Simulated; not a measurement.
# CsNdSe2, PBE: a self-consistent calculation at fixed positions

Program: an electronic-structure code (development build), plane waves with its own PAW datasets. The cell is a known structure type with other elements put in, then strained and with its atoms displaced. It was generated, and needn't be a real material.

## Input

Lengths are in Å, energies in eV and positions fractional. Keys for the starting density, mixing and convergence are left out.

```yaml
crystal:
  lattice:
    - [4.465162, 0.000187, -0.000232]
    - [-2.232419, 3.866934, -4.8e-05]
    - [-2.232934, 1.288584, 7.830857]
  atoms:
    - { symbol: Cs, position: [0.999565, 0.005216, 0.984213] }
    - { symbol: Nd, position: [0.483422, 0.471318, 0.514191] }
    - { symbol: Se, position: [0.190008, 0.732376, 0.707159] }
    - { symbol: Se, position: [0.755016, 0.208764, 0.275454] }
kpoints:
  mp_grid: { grid: [5, 5, 3], shift: [0.5, 0.5, 0.0] }
magnetization:
  spin_polarized: false
scf:
  occupations: { method: fermi_dirac }
  lower_state_search: "off"
hamiltonian:
  pseudopotentials: { kind: paw }
  xc: pbe
basis:
  ecutwfc: 420
```

## Result

- Free energy: -23944.5325 eV per cell, -5986.1331 eV per atom (its zero depends on the PAW datasets)
- Energy extrapolated to zero smearing: -23944.1943 eV per cell
- Valence electrons: 55
- k-points at the start of the run: 38
- Spin: not polarised

Electrons near each atom are the smooth valence density's integral over a sphere (radii in Å: Cs 1.40, Nd 1.40, Se 1.40). The spheres may overlap, only waves up to 11 Å⁻¹ are summed, and the values aren't ionic charges.

| Atom | Electrons |
|---|---|
| Cs 1 | 6.73 |
| Nd 2 | 11.41 |
| Se 3 | 15.11 |
| Se 4 | 14.99 |

Long-wave Fourier components of the smooth valence density, as its integral over the cell times exp(-iG·r), in electrons:

| h k l | d, Å | Re | Im |
|---|---|---|---|
| 0 0 1 | 7.831 | -11.1 | 1.40 |
| 0 0 2 | 3.915 | -10.0 | -3.13 |
| 0 1 0 | 3.816 | -1.92 | -1.27 |
| 1 0 0 | 3.816 | 1.21 | 0.01 |
| 1 -1 -1 | 3.816 | -5.49 | -0.27 |
| 1 0 -1 | 3.673 | -12.3 | -1.76 |
| 0 1 1 | 3.673 | -11.4 | -4.77 |
| 1 -1 0 | 3.673 | -11.4 | -0.17 |
| 0 1 -1 | 3.230 | 32.1 | 4.30 |
| 1 -1 -2 | 3.230 | 33.0 | -2.58 |
| 1 0 1 | 3.230 | 31.0 | 5.19 |
| 1 0 -2 | 2.986 | 1.52 | -2.08 |
| 0 1 2 | 2.986 | 3.68 | 2.68 |
| 1 -1 1 | 2.986 | 6.83 | 1.90 |

This state isn't known to be the ground state.
